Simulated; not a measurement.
# Gd2K2O4, PBE +U: a self-consistent calculation at fixed positions

Program: an electronic-structure code (development build), plane waves with its own PAW datasets. The cell is a known structure type with other elements put in, at an estimated volume. It was generated, and needn't be a real material.

## Input

Lengths are in Å, energies in eV and positions fractional. Keys for the starting density, mixing and convergence are left out.

```yaml
crystal:
  lattice:
    - [3.422559, 0.0, 0.0]
    - [-3.422558, 5.92806, 0.0]
    - [-1.711279, 0.98801, 6.237642]
  atoms:
    - { symbol: Gd, position: [0.5, 0.25, 0.5], spin: 7.0 }
    - { symbol: Gd, position: [0.5, 0.75, 0.5], spin: 7.0 }
    - { symbol: K, position: [0.0, 0.0, 0.0] }
    - { symbol: K, position: [0.0, 0.5, 0.0] }
    - { symbol: O, position: [0.22, 0.39, 0.66] }
    - { symbol: O, position: [0.22, 0.89, 0.66] }
    - { symbol: O, position: [0.78, 0.11, 0.34] }
    - { symbol: O, position: [0.78, 0.61, 0.34] }
kpoints:
  mp_grid: { grid: [6, 3, 3], shift: [0.0, 0.0, 0.5] }
magnetization:
  spin_polarized: true
scf:
  occupations: { method: fermi_dirac }
hamiltonian:
  pseudopotentials: { kind: paw }
  xc: pbe
  hubbard:
    projectors: all-electron-ortho-atomic
    sites: [{ species: Gd, l: f, u_eff: 4.84 }]
    double_counting: amf
basis:
  ecutwfc: 420
```

## Result

- Free energy: -24025.2712 eV per cell, -3003.1589 eV per atom (its zero depends on the PAW datasets)
- Energy extrapolated to zero smearing: -24025.2712 eV per cell
- Valence electrons: 78
- k-points at the start of the run: 28
- Spin: collinear
- Total spin moment of the cell: about 2.0 μB

Electrons near each atom are the smooth valence density's integral over a sphere (radii in Å: Gd 1.40, K 1.40, O 0.95). The spheres may overlap, only waves up to 11 Å⁻¹ are summed, and the values aren't ionic charges. The spin moments are the program's own, from other spheres that don't overlap.

| Atom | Electrons | Spin moment, μB |
|---|---|---|
| Gd 1 | 16.19 | 0.95 |
| Gd 2 | 16.19 | 0.95 |
| K 3 | 7.89 | 0.00 |
| K 4 | 7.89 | 0.00 |
| O 5 | 5.74 | 0.00 |
| O 6 | 5.74 | 0.00 |
| O 7 | 5.74 | 0.00 |
| O 8 | 5.74 | 0.00 |

Long-wave Fourier components of the smooth valence density, as its integral over the cell times exp(-iG·r), in electrons:

| h k l | d, Å | Re | Im |
|---|---|---|---|
| 0 0 1 | 6.238 | -28.2 | 0.00 |
| 0 0 2 | 3.119 | 23.9 | 0.00 |
| 0 2 0 | 2.928 | -7.18 | 0.00 |
| 1 0 0 | 2.928 | -7.18 | 0.00 |
| 1 -2 -1 | 2.928 | -7.18 | 0.00 |
| 0 2 1 | 2.826 | 13.0 | 0.00 |
| 1 0 -1 | 2.826 | 13.0 | 0.00 |
| 1 -2 0 | 2.826 | 13.0 | 0.00 |
| 0 2 -1 | 2.504 | 37.7 | 0.00 |
| 1 0 1 | 2.504 | 37.7 | 0.00 |
| 1 -2 -2 | 2.504 | 37.7 | 0.00 |
| 0 2 2 | 2.324 | 3.21 | 0.00 |
| 1 -2 1 | 2.324 | 3.21 | 0.00 |
| 1 0 -2 | 2.324 | 3.21 | 0.00 |

This state isn't known to be the ground state.
